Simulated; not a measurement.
# Li3Cu2O4, PBE: a self-consistent calculation at fixed positions

Program: an electronic-structure code (development build), plane waves with its own PAW datasets. The cell matches entry 1000117 of the Crystallography Open Database, at 0.982 times its volume per atom.

## Input

Lengths are in Å, energies in eV and positions fractional. Keys for the starting density, mixing and convergence are left out.

```yaml
crystal:
  lattice:
    - [0.0, 2.761017, 0.0]
    - [4.942598, -1.380508, 0.0]
    - [-1.433393, 1.380508, -6.304809]
  atoms:
    - { symbol: Li, position: [0.0, 0.5, 0.5] }
    - { symbol: Li, position: [0.362, 0.592, 0.868] }
    - { symbol: Li, position: [0.638, 0.408, 0.132] }
    - { symbol: Cu, position: [0.1609, 0.0489, 0.7271] }
    - { symbol: Cu, position: [0.8391, 0.9511, 0.2729] }
    - { symbol: O, position: [0.5671, 0.79, 0.6558] }
    - { symbol: O, position: [0.4329, 0.21, 0.3442] }
    - { symbol: O, position: [0.2564, 0.6917, 0.1789] }
    - { symbol: O, position: [0.7436, 0.3083, 0.8211] }
kpoints:
  mp_grid: { grid: [7, 4, 3], shift: [0.0, 0.0, 0.0] }
magnetization:
  spin_polarized: false
scf:
  occupations: { method: fermi_dirac }
  lower_state_search: "off"
hamiltonian:
  pseudopotentials: { kind: paw }
  xc: pbe
basis:
  ecutwfc: 420
```

## Result

- Free energy: -16135.6275 eV per cell, -1792.8475 eV per atom (its zero depends on the PAW datasets)
- Energy extrapolated to zero smearing: -16135.5601 eV per cell
- Valence electrons: 71
- k-points at the start of the run: 43
- Spin: not polarised

Electrons near each atom are the smooth valence density's integral over a sphere (radii in Å: Li 1.40, Cu 1.40, O 0.95). The spheres may overlap, only waves up to 11 Å⁻¹ are summed, and the values aren't ionic charges.

| Atom | Electrons |
|---|---|
| Li 1 | 3.14 |
| Li 2 | 4.04 |
| Li 3 | 4.04 |
| Cu 4 | 19.54 |
| Cu 5 | 19.54 |
| O 6 | 5.69 |
| O 7 | 5.69 |
| O 8 | 5.69 |
| O 9 | 5.69 |

Long-wave Fourier components of the smooth valence density, as its integral over the cell times exp(-iG·r), in electrons:

| h k l | d, Å | Re | Im |
|---|---|---|---|
| 0 0 1 | 6.305 | -5.58 | 0.00 |
| 0 1 0 | 4.820 | 24.5 | 0.00 |
| 0 1 -1 | 4.319 | -16.3 | 0.00 |
| 0 1 1 | 3.475 | 0.55 | 0.00 |
| 0 0 2 | 3.152 | -35.9 | 0.00 |
| 0 1 -2 | 2.955 | -36.5 | 0.00 |
| 1 -1 1 | 2.630 | 6.00 | 0.00 |
| 1 0 0 | 2.630 | 6.00 | 0.00 |
| 1 0 1 | 2.566 | 13.1 | 0.00 |
| 1 -1 0 | 2.566 | 13.1 | 0.00 |
| 0 2 -1 | 2.438 | -11.9 | 0.00 |
| 0 2 0 | 2.410 | 11.9 | 0.00 |
| 0 1 2 | 2.405 | -15.7 | 0.00 |
| 1 0 -1 | 2.309 | -15.4 | 0.00 |

This state isn't known to be the ground state.
